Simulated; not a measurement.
# Tb4Pt4Ga4, PBE: a self-consistent calculation at fixed positions

Program: an electronic-structure code (development build), plane waves with its own PAW datasets. The cell is strained, with displaced atoms. It was generated, and needn't be a real material.

## Input

Lengths are in Å, energies in eV and positions fractional. Keys for the starting density, mixing and convergence are left out.

```yaml
crystal:
  lattice:
    - [6.871277, -0.042775, 0.002708]
    - [-0.027322, 4.375266, -0.035816]
    - [0.002997, -0.062048, 7.556517]
  atoms:
    - { symbol: Tb, position: [0.984317, 0.243558, 0.69709] }
    - { symbol: Tb, position: [0.515736, 0.736729, 0.195197] }
    - { symbol: Tb, position: [0.478133, 0.259236, 0.801662] }
    - { symbol: Tb, position: [0.020166, 0.733797, 0.306435] }
    - { symbol: Pt, position: [0.231888, 0.25842, 0.096165] }
    - { symbol: Pt, position: [0.311823, 0.751084, 0.600324] }
    - { symbol: Pt, position: [0.705581, 0.248926, 0.385471] }
    - { symbol: Pt, position: [0.802673, 0.73977, 0.895385] }
    - { symbol: Ga, position: [0.325571, 0.263316, 0.412727] }
    - { symbol: Ga, position: [0.182838, 0.747931, 0.90564] }
    - { symbol: Ga, position: [0.824531, 0.234935, 0.077672] }
    - { symbol: Ga, position: [0.68601, 0.733221, 0.571877] }
kpoints:
  mp_grid: { grid: [3, 4, 3], shift: [0.0, 0.5, 0.5] }
magnetization:
  spin_polarized: false
scf:
  occupations: { method: fermi_dirac }
  lower_state_search: "off"
hamiltonian:
  pseudopotentials: { kind: paw }
  xc: pbe
basis:
  ecutwfc: 420
```

## Result

- Free energy: -104990.9992 eV per cell, -8749.2499 eV per atom (its zero depends on the PAW datasets)
- Energy extrapolated to zero smearing: -104989.4041 eV per cell
- Valence electrons: 200
- k-points at the start of the run: 18
- Spin: not polarised

Electrons near each atom are the smooth valence density's integral over a sphere (radii in Å: Tb 1.40, Pt 1.40, Ga 1.40). The spheres may overlap, only waves up to 11 Å⁻¹ are summed, and the values aren't ionic charges.

| Atom | Electrons |
|---|---|
| Tb 1 | 16.99 |
| Tb 2 | 17.02 |
| Tb 3 | 17.03 |
| Tb 4 | 16.95 |
| Pt 5 | 17.14 |
| Pt 6 | 17.19 |
| Pt 7 | 17.18 |
| Pt 8 | 17.15 |
| Ga 9 | 12.37 |
| Ga 10 | 12.34 |
| Ga 11 | 12.31 |
| Ga 12 | 12.33 |

Long-wave Fourier components of the smooth valence density, as its integral over the cell times exp(-iG·r), in electrons:

| h k l | d, Å | Re | Im |
|---|---|---|---|
| 0 0 1 | 7.556 | 0.12 | -0.14 |
| 1 0 0 | 6.871 | -3.35 | -1.19 |
| 1 0 1 | 5.085 | 10.5 | 1.42 |
| 1 0 -1 | 5.082 | 7.60 | -3.55 |
| 0 1 0 | 4.375 | -5.60 | -0.07 |
| 0 1 -1 | 3.813 | 1.32 | -3.61 |
| 0 0 2 | 3.778 | -8.39 | 3.05 |
| 0 1 1 | 3.759 | 0.12 | -0.65 |
| 1 -1 0 | 3.711 | 2.66 | -0.65 |
| 1 1 0 | 3.670 | 1.04 | 2.38 |
| 2 0 0 | 3.435 | -15.4 | 8.63 |
| 1 -1 1 | 3.350 | 9.02 | 0.68 |
| 1 1 -1 | 3.318 | -10.9 | 2.12 |
| 1 -1 -1 | 3.312 | 7.67 | -2.32 |

This state isn't known to be the ground state.
